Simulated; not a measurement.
# Na2O8Au2Ca2, r2SCAN: a self-consistent calculation at fixed positions

Program: an electronic-structure code (development build), plane waves with its own PAW datasets. The cell is a known structure type with other elements put in, at an estimated volume. It was generated, and needn't be a real material.

## Input

Lengths are in Å, energies in eV and positions fractional. Keys for the starting density, mixing and convergence are left out.

```yaml
crystal:
  lattice:
    - [2.982999, 4.711204, 0.0]
    - [2.982999, -4.711204, 0.0]
    - [0.0, 0.0, -7.252861]
  atoms:
    - { symbol: Na, position: [0.5, 0.5, 0.0] }
    - { symbol: Na, position: [0.5, 0.5, 0.5] }
    - { symbol: O, position: [0.25, 0.75, 0.44] }
    - { symbol: O, position: [0.75, 0.25, 0.94] }
    - { symbol: O, position: [0.75, 0.25, 0.56] }
    - { symbol: O, position: [0.25, 0.75, 0.06] }
    - { symbol: O, position: [0.71, 0.82, 0.75] }
    - { symbol: O, position: [0.29, 0.18, 0.25] }
    - { symbol: O, position: [0.82, 0.71, 0.25] }
    - { symbol: O, position: [0.18, 0.29, 0.75] }
    - { symbol: Au, position: [0.848, 0.152, 0.75] }
    - { symbol: Au, position: [0.152, 0.848, 0.25] }
    - { symbol: Ca, position: [0.17, 0.83, 0.75] }
    - { symbol: Ca, position: [0.83, 0.17, 0.25] }
kpoints:
  mp_grid: { grid: [4, 4, 3], shift: [0.0, 0.0, 0.5] }
magnetization:
  spin_polarized: false
scf:
  occupations: { method: fermi_dirac }
  lower_state_search: "off"
hamiltonian:
  pseudopotentials: { kind: paw }
  xc: r2scan
basis:
  ecutwfc: 500
```

## Result

- Free energy: -37472.6751 eV per cell, -2676.6197 eV per atom (its zero depends on the PAW datasets)
- Energy extrapolated to zero smearing: -37472.4795 eV per cell
- Valence electrons: 124
- k-points at the start of the run: 14
- Spin: not polarised

Electrons near each atom are the smooth valence density's integral over a sphere (radii in Å: Na 1.40, O 0.95, Au 1.40, Ca 1.40). The spheres may overlap, only waves up to 11 Å⁻¹ are summed, and the values aren't ionic charges.

| Atom | Electrons |
|---|---|
| Na 1 | 8.35 |
| Na 2 | 8.35 |
| O 3 | 5.95 |
| O 4 | 5.95 |
| O 5 | 5.95 |
| O 6 | 5.95 |
| O 7 | 5.92 |
| O 8 | 5.92 |
| O 9 | 5.92 |
| O 10 | 5.92 |
| Au 11 | 21.00 |
| Au 12 | 21.00 |
| Ca 13 | 8.39 |
| Ca 14 | 8.39 |

Long-wave Fourier components of the smooth valence density, as its integral over the cell times exp(-iG·r), in electrons:

| h k l | d, Å | Re | Im |
|---|---|---|---|
| 0 1 0 | 5.041 | 11.3 | 0.00 |
| 1 0 0 | 5.041 | 11.3 | 0.00 |
| 1 -1 0 | 4.711 | -7.48 | 0.00 |
| 0 1 1 | 4.139 | 19.2 | 0.00 |
| 0 1 -1 | 4.139 | -19.2 | 0.00 |
| 1 0 1 | 4.139 | -19.2 | 0.00 |
| 1 0 -1 | 4.139 | 19.2 | 0.00 |
| 1 -1 1 | 3.951 | -27.8 | 0.00 |
| 1 -1 -1 | 3.951 | 27.8 | 0.00 |
| 0 0 2 | 3.626 | -29.9 | 0.00 |
| 1 1 0 | 2.983 | 47.5 | 0.00 |
| 0 1 2 | 2.944 | -33.2 | 0.00 |
| 0 1 -2 | 2.944 | -33.2 | 0.00 |
| 1 0 2 | 2.944 | -33.2 | 0.00 |

This state isn't known to be the ground state.
